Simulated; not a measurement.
# Ga2Na2P4K4, PBEsol: a self-consistent calculation at fixed positions

Program: an electronic-structure code (development build), plane waves with its own PAW datasets. The cell is strained, with displaced atoms. It was generated, and needn't be a real material.

## Input

Lengths are in Å, energies in eV and positions fractional. Keys for the starting density, mixing and convergence are left out.

```yaml
crystal:
  lattice:
    - [0.027403, -0.144092, 6.427521]
    - [6.876474, 0.090308, 0.028311]
    - [3.523474, 7.495536, -3.362696]
  atoms:
    - { symbol: Ga, position: [0.728641, 0.529029, 0.999556] }
    - { symbol: Ga, position: [0.274232, 0.499768, 0.005926] }
    - { symbol: Na, position: [0.198926, 0.991427, 0.975686] }
    - { symbol: Na, position: [0.753221, 0.970894, 0.019707] }
    - { symbol: P, position: [0.584942, 0.593405, 0.194987] }
    - { symbol: P, position: [0.412215, 0.382101, 0.823998] }
    - { symbol: P, position: [0.916471, 0.782419, 0.83744] }
    - { symbol: P, position: [0.116458, 0.224129, 0.220114] }
    - { symbol: K, position: [0.838663, 0.398861, 0.674259] }
    - { symbol: K, position: [0.185718, 0.562016, 0.367161] }
    - { symbol: K, position: [0.704055, 0.048895, 0.401836] }
    - { symbol: K, position: [0.291611, 0.900443, 0.651378] }
kpoints:
  mp_grid: { grid: [3, 3, 3], shift: [0.5, 0.5, 0.0] }
magnetization:
  spin_polarized: false
scf:
  occupations: { method: fermi_dirac, width: 0.0105 }
  lower_state_search: "off"
hamiltonian:
  pseudopotentials: { kind: paw }
  xc: pbesol
basis:
  ecutwfc: 420
```

## Result

- Free energy: -19466.8293 eV per cell, -1622.2358 eV per atom (its zero depends on the PAW datasets)
- Energy extrapolated to zero smearing: -19466.8293 eV per cell
- Valence electrons: 100
- k-points at the start of the run: 14
- Spin: not polarised

Electrons near each atom are the smooth valence density's integral over a sphere (radii in Å: Ga 1.40, Na 1.40, P 1.39, K 1.40). The spheres may overlap, only waves up to 11 Å⁻¹ are summed, and the values aren't ionic charges.

| Atom | Electrons |
|---|---|
| Ga 1 | 12.01 |
| Ga 2 | 12.08 |
| Na 3 | 8.37 |
| Na 4 | 8.32 |
| P 5 | 4.45 |
| P 6 | 4.38 |
| P 7 | 4.47 |
| P 8 | 4.27 |
| K 9 | 7.83 |
| K 10 | 7.85 |
| K 11 | 7.84 |
| K 12 | 7.86 |

Long-wave Fourier components of the smooth valence density, as its integral over the cell times exp(-iG·r), in electrons:

| h k l | d, Å | Re | Im |
|---|---|---|---|
| 0 0 1 | 7.371 | 27.4 | 1.99 |
| 0 1 1 | 6.295 | -12.8 | 6.10 |
| 0 1 0 | 6.167 | -11.8 | 3.96 |
| 1 0 -1 | 5.987 | -2.28 | -0.74 |
| 1 0 0 | 5.794 | 1.79 | -0.94 |
| 1 1 0 | 4.715 | 5.13 | 1.41 |
| 1 -1 -1 | 4.671 | 5.27 | 0.12 |
| 0 1 2 | 4.049 | -0.81 | 5.44 |
| 1 -1 -2 | 4.040 | 11.9 | 0.92 |
| 1 1 -1 | 3.998 | -9.69 | -4.37 |
| 1 0 -2 | 3.990 | -4.52 | 1.37 |
| 0 1 -1 | 3.948 | -7.75 | 2.33 |
| 1 1 1 | 3.946 | 11.7 | 1.64 |
| 1 -1 0 | 3.858 | -0.29 | 3.02 |

This state isn't known to be the ground state.
